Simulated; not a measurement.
# SmBi2, r2SCAN: a self-consistent calculation at fixed positions

Program: an electronic-structure code (development build), plane waves with its own PAW datasets. The cell is a known structure type with other elements put in, at an estimated volume. It was generated, and needn't be a real material.

## Input

Lengths are in Å, energies in eV and positions fractional. Keys for the starting density, mixing and convergence are left out.

```yaml
crystal:
  lattice:
    - [2.644109, 4.579731, 0.0]
    - [-2.644109, 4.579731, 0.0]
    - [0.0, 0.0, 3.672758]
  atoms:
    - { symbol: Sm, position: [0.0, 0.0, 0.0] }
    - { symbol: Bi, position: [0.3333, 0.3334, 0.43] }
    - { symbol: Bi, position: [0.6667, 0.6666, 0.57] }
kpoints:
  mp_grid: { grid: [4, 4, 5], shift: [0.0, 0.0, 0.5] }
magnetization:
  spin_polarized: false
scf:
  occupations: { method: cold, width: 0.0472 }
hamiltonian:
  pseudopotentials: { kind: paw }
  xc: r2scan
basis:
  ecutwfc: 500
```

## Result

- Free energy: -33076.3906 eV per cell, -11025.4635 eV per atom (its zero depends on the PAW datasets)
- Energy extrapolated to zero smearing: -33076.3917 eV per cell
- Valence electrons: 46
- k-points at the start of the run: 42 (the crystal's symmetry wasn't imposed)
- Spin: not polarised

Electrons near each atom are the smooth valence density's integral over a sphere (radii in Å: Sm 1.40, Bi 1.40). The spheres may overlap, only waves up to 11 Å⁻¹ are summed, and the values aren't ionic charges.

| Atom | Electrons |
|---|---|
| Sm 1 | 13.71 |
| Bi 2 | 12.93 |
| Bi 3 | 12.93 |

Long-wave Fourier components of the smooth valence density, as its integral over the cell times exp(-iG·r), in electrons:

| h k l | d, Å | Re | Im |
|---|---|---|---|
| 0 1 0 | 4.580 | 0.68 | 0.00 |
| 1 0 0 | 4.580 | 0.70 | 0.00 |
| 1 1 0 | 4.580 | 0.69 | 0.00 |
| 0 0 1 | 3.673 | -7.07 | 0.00 |
| 0 1 1 | 2.865 | 9.53 | 0.00 |
| 0 1 -1 | 2.865 | 20.6 | 0.00 |
| 1 0 1 | 2.865 | 9.52 | 0.00 |
| 1 0 -1 | 2.865 | 20.6 | 0.00 |
| 1 1 1 | 2.865 | 20.6 | 0.00 |
| 1 1 -1 | 2.865 | 9.53 | 0.00 |
| 1 -1 0 | 2.644 | 21.2 | 0.00 |
| 1 2 0 | 2.644 | 21.2 | 0.00 |
| 2 1 0 | 2.644 | 21.2 | 0.00 |
| 0 2 0 | 2.290 | 0.85 | 0.00 |

This state isn't known to be the ground state.
